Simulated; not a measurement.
# Sr2F2Cd2S4, PBE: a self-consistent calculation at fixed positions

Program: an electronic-structure code (development build), plane waves with its own PAW datasets. The cell is a known structure type with other elements put in, then strained and with its atoms displaced. It was generated, and needn't be a real material.

## Input

Lengths are in Å, energies in eV and positions fractional. Keys for the starting density, mixing and convergence are left out.

```yaml
crystal:
  lattice:
    - [3.879621, 0.020976, -0.002378]
    - [0.020976, 3.826629, -0.020147]
    - [-0.008053, -0.068229, 12.999771]
  atoms:
    - { symbol: Sr, position: [0.253443, 0.248439, 0.10097] }
    - { symbol: Sr, position: [0.749164, 0.746785, 0.89805] }
    - { symbol: F, position: [0.734393, 0.241848, 0.002333] }
    - { symbol: F, position: [0.253289, 0.757993, 0.998385] }
    - { symbol: Cd, position: [0.238954, 0.258767, 0.631324] }
    - { symbol: Cd, position: [0.747145, 0.740638, 0.370763] }
    - { symbol: S, position: [0.242018, 0.259573, 0.37944] }
    - { symbol: S, position: [0.757902, 0.754827, 0.621242] }
    - { symbol: S, position: [0.248384, 0.277982, 0.807419] }
    - { symbol: S, position: [0.771527, 0.75303, 0.189213] }
kpoints:
  mp_grid: { grid: [5, 5, 2], shift: [0.5, 0.5, 0.0] }
magnetization:
  spin_polarized: false
scf:
  occupations: { method: fermi_dirac }
  lower_state_search: "off"
hamiltonian:
  pseudopotentials: { kind: paw }
  xc: pbe
basis:
  ecutwfc: 420
```

## Result

- Free energy: -28831.3776 eV per cell, -2883.1378 eV per atom (its zero depends on the PAW datasets)
- Energy extrapolated to zero smearing: -28831.2311 eV per cell
- Valence electrons: 98
- k-points at the start of the run: 26
- Spin: not polarised

Electrons near each atom are the smooth valence density's integral over a sphere (radii in Å: Sr 1.40, F 0.96, Cd 1.40, S 1.32). The spheres may overlap, only waves up to 11 Å⁻¹ are summed, and the values aren't ionic charges.

| Atom | Electrons |
|---|---|
| Sr 1 | 8.24 |
| Sr 2 | 8.22 |
| F 3 | 6.79 |
| F 4 | 6.79 |
| Cd 5 | 18.75 |
| Cd 6 | 18.70 |
| S 7 | 5.16 |
| S 8 | 5.16 |
| S 9 | 5.40 |
| S 10 | 5.36 |

Long-wave Fourier components of the smooth valence density, as its integral over the cell times exp(-iG·r), in electrons:

| h k l | d, Å | Re | Im |
|---|---|---|---|
| 0 0 1 | 12.999 | -1.69 | 0.25 |
| 0 0 2 | 6.500 | 8.67 | -0.17 |
| 0 0 3 | 4.333 | 30.9 | -0.90 |
| 1 0 0 | 3.879 | 0.83 | -0.03 |
| 0 1 0 | 3.826 | -1.89 | 0.06 |
| 1 0 -1 | 3.719 | -18.5 | -0.77 |
| 1 0 1 | 3.716 | 15.6 | 0.46 |
| 0 1 -1 | 3.681 | -15.1 | 0.43 |
| 0 1 1 | 3.660 | 18.3 | -0.57 |
| 1 0 -2 | 3.333 | 26.8 | 1.80 |
| 1 0 2 | 3.329 | -29.0 | -1.06 |
| 0 1 -2 | 3.313 | 29.5 | 1.24 |
| 0 1 2 | 3.282 | -27.3 | -0.54 |
| 0 0 4 | 3.250 | -30.3 | 0.59 |

This state isn't known to be the ground state.
